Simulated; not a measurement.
# O6Se2Ag5CuN2, r2SCAN: a self-consistent calculation at fixed positions

Program: an electronic-structure code (development build), plane waves with its own PAW datasets. The cell is a crystal's, with a point defect. It was generated, and needn't be a real material.

## Input

Lengths are in Å, energies in eV and positions fractional. Keys for the starting density, mixing and convergence are left out.

```yaml
crystal:
  lattice:
    - [4.229225, 2.405756, 3.706407]
    - [-4.261115, 2.459988, 3.707054]
    - [0.031021, -4.883395, 3.718105]
  atoms:
    - { symbol: O, position: [0.18863, 0.143987, 0.849235] }
    - { symbol: O, position: [0.848179, 0.183372, 0.138484] }
    - { symbol: O, position: [0.132878, 0.847872, 0.183802] }
    - { symbol: O, position: [0.348893, 0.64074, 0.687336] }
    - { symbol: O, position: [0.632829, 0.682008, 0.351171] }
    - { symbol: O, position: [0.680768, 0.353274, 0.633531] }
    - { symbol: Se, position: [0.999451, 0.005021, 0.002767] }
    - { symbol: Se, position: [0.502576, 0.501322, 0.502479] }
    - { symbol: Ag, position: [0.981243, 0.833096, 0.524832] }
    - { symbol: Cu, position: [0.524984, 0.983429, 0.836158] }
    - { symbol: Ag, position: [0.834909, 0.514308, 0.987908] }
    - { symbol: Ag, position: [0.016423, 0.3379, 0.485274] }
    - { symbol: Ag, position: [0.338119, 0.482345, 0.021516] }
    - { symbol: Ag, position: [0.481504, 0.014776, 0.333262] }
    - { symbol: "N", position: [0.849454, 0.85207, 0.848238] }
    - { symbol: "N", position: [0.3542, 0.349471, 0.351861] }
kpoints:
  mp_grid: { grid: [3, 3, 3], shift: [0.0, 0.0, 0.0] }
magnetization:
  spin_polarized: false
scf:
  occupations: { method: fermi_dirac }
  lower_state_search: "off"
hamiltonian:
  pseudopotentials: { kind: paw }
  xc: r2scan
basis:
  ecutwfc: 500
```

## Result

- Free energy: -59773.5729 eV per cell, -3735.8483 eV per atom (its zero depends on the PAW datasets)
- Energy extrapolated to zero smearing: -59773.5699 eV per cell
- Valence electrons: 192
- k-points at the start of the run: 14
- Spin: not polarised

Electrons near each atom are the smooth valence density's integral over a sphere (radii in Å: O 0.95, Se 1.40, Ag 1.40, Cu 1.40, N 1.02). The spheres may overlap, only waves up to 11 Å⁻¹ are summed, and the values aren't ionic charges.

| Atom | Electrons |
|---|---|
| O 1 | 5.74 |
| O 2 | 5.83 |
| O 3 | 5.78 |
| O 4 | 5.78 |
| O 5 | 5.85 |
| O 6 | 5.85 |
| Se 7 | 17.92 |
| Se 8 | 18.29 |
| Ag 9 | 18.03 |
| Cu 10 | 18.15 |
| Ag 11 | 17.97 |
| Ag 12 | 18.01 |
| Ag 13 | 18.00 |
| Ag 14 | 18.00 |
| N 15 | 5.06 |
| N 16 | 5.11 |

Long-wave Fourier components of the smooth valence density, as its integral over the cell times exp(-iG·r), in electrons:

| h k l | d, Å | Re | Im |
|---|---|---|---|
| 0 1 0 | 6.149 | -0.08 | -0.18 |
| 0 0 1 | 6.122 | 0.48 | 0.44 |
| 1 0 0 | 6.101 | -1.18 | 1.45 |
| 1 0 1 | 4.448 | 0.90 | 0.77 |
| 0 1 1 | 4.430 | 3.06 | 1.16 |
| 1 1 0 | 4.423 | 1.21 | 0.86 |
| 0 1 -1 | 4.253 | 13.1 | -2.52 |
| 1 -1 0 | 4.245 | 10.4 | 1.07 |
| 1 0 -1 | 4.206 | 11.3 | 0.60 |
| 1 1 1 | 3.711 | -1.75 | -0.97 |
| 1 -1 1 | 3.506 | -1.40 | 0.48 |
| 1 1 -1 | 3.472 | 0.90 | 1.86 |
| 1 -1 -1 | 3.471 | 0.08 | 1.83 |
| 0 2 0 | 3.075 | 48.7 | 22.6 |

This state isn't known to be the ground state.
